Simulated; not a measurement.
# Tb2P2O8, PBE: a self-consistent calculation at fixed positions

Program: an electronic-structure code (development build), plane waves with its own PAW datasets. The cell is strained, with displaced atoms. It was generated, and needn't be a real material.

## Input

Lengths are in Å, energies in eV and positions fractional. Keys for the starting density, mixing and convergence are left out.

```yaml
crystal:
  lattice:
    - [-3.565979, 3.507103, 3.107054]
    - [3.564779, -3.504837, 3.103091]
    - [3.541898, 3.480757, -3.104463]
  atoms:
    - { symbol: Tb, position: [0.870985, 0.119323, 0.751359] }
    - { symbol: Tb, position: [0.126579, 0.882994, 0.252228] }
    - { symbol: P, position: [0.616171, 0.362666, 0.237211] }
    - { symbol: P, position: [0.369334, 0.624791, 0.751388] }
    - { symbol: O, position: [0.2905, 0.219678, 0.068951] }
    - { symbol: O, position: [0.198271, 0.630743, 0.917709] }
    - { symbol: O, position: [0.640335, 0.223919, 0.423218] }
    - { symbol: O, position: [0.213228, 0.284931, 0.567129] }
    - { symbol: O, position: [0.698689, 0.776714, 0.917929] }
    - { symbol: O, position: [0.790607, 0.714935, 0.435505] }
    - { symbol: O, position: [0.356934, 0.786581, 0.570403] }
    - { symbol: O, position: [0.788661, 0.35868, 0.078718] }
kpoints:
  mp_grid: { grid: [4, 4, 4], shift: [0.5, 0.0, 0.5] }
magnetization:
  spin_polarized: false
scf:
  occupations: { method: fermi_dirac }
  lower_state_search: "off"
hamiltonian:
  pseudopotentials: { kind: paw }
  xc: pbe
basis:
  ecutwfc: 420
```

## Result

- Free energy: -25941.6321 eV per cell, -2161.8027 eV per atom (its zero depends on the PAW datasets)
- Energy extrapolated to zero smearing: -25940.7708 eV per cell
- Valence electrons: 96
- k-points at the start of the run: 32
- Spin: not polarised

Electrons near each atom are the smooth valence density's integral over a sphere (radii in Å: Tb 1.40, P 1.39, O 0.95). The spheres may overlap, only waves up to 11 Å⁻¹ are summed, and the values aren't ionic charges.

| Atom | Electrons |
|---|---|
| Tb 1 | 16.77 |
| Tb 2 | 16.77 |
| P 3 | 8.99 |
| P 4 | 8.66 |
| O 5 | 5.90 |
| O 6 | 5.83 |
| O 7 | 5.90 |
| O 8 | 5.81 |
| O 9 | 5.88 |
| O 10 | 5.76 |
| O 11 | 5.83 |
| O 12 | 5.86 |

Long-wave Fourier components of the smooth valence density, as its integral over the cell times exp(-iG·r), in electrons:

| h k l | d, Å | Re | Im |
|---|---|---|---|
| 1 -1 0 | 5.000 | 0.55 | -0.39 |
| 0 0 1 | 4.966 | -0.39 | 0.40 |
| 1 0 -1 | 4.677 | 12.3 | 0.26 |
| 0 1 0 | 4.675 | 12.4 | -0.59 |
| 1 0 0 | 4.644 | 12.1 | -0.07 |
| 0 1 -1 | 4.640 | -10.9 | -0.49 |
| 1 -1 -1 | 3.553 | 37.5 | 0.63 |
| 1 -1 1 | 3.494 | -37.7 | 0.50 |
| 1 1 -1 | 3.105 | 0.74 | 0.85 |
| 2 -1 -1 | 2.829 | 3.58 | 0.64 |
| 1 -2 0 | 2.827 | -2.47 | -0.29 |
| 1 0 -2 | 2.815 | -4.53 | -0.90 |
| 0 1 1 | 2.815 | 2.11 | -0.89 |
| 2 -1 0 | 2.806 | -4.79 | -0.29 |

This state isn't known to be the ground state.
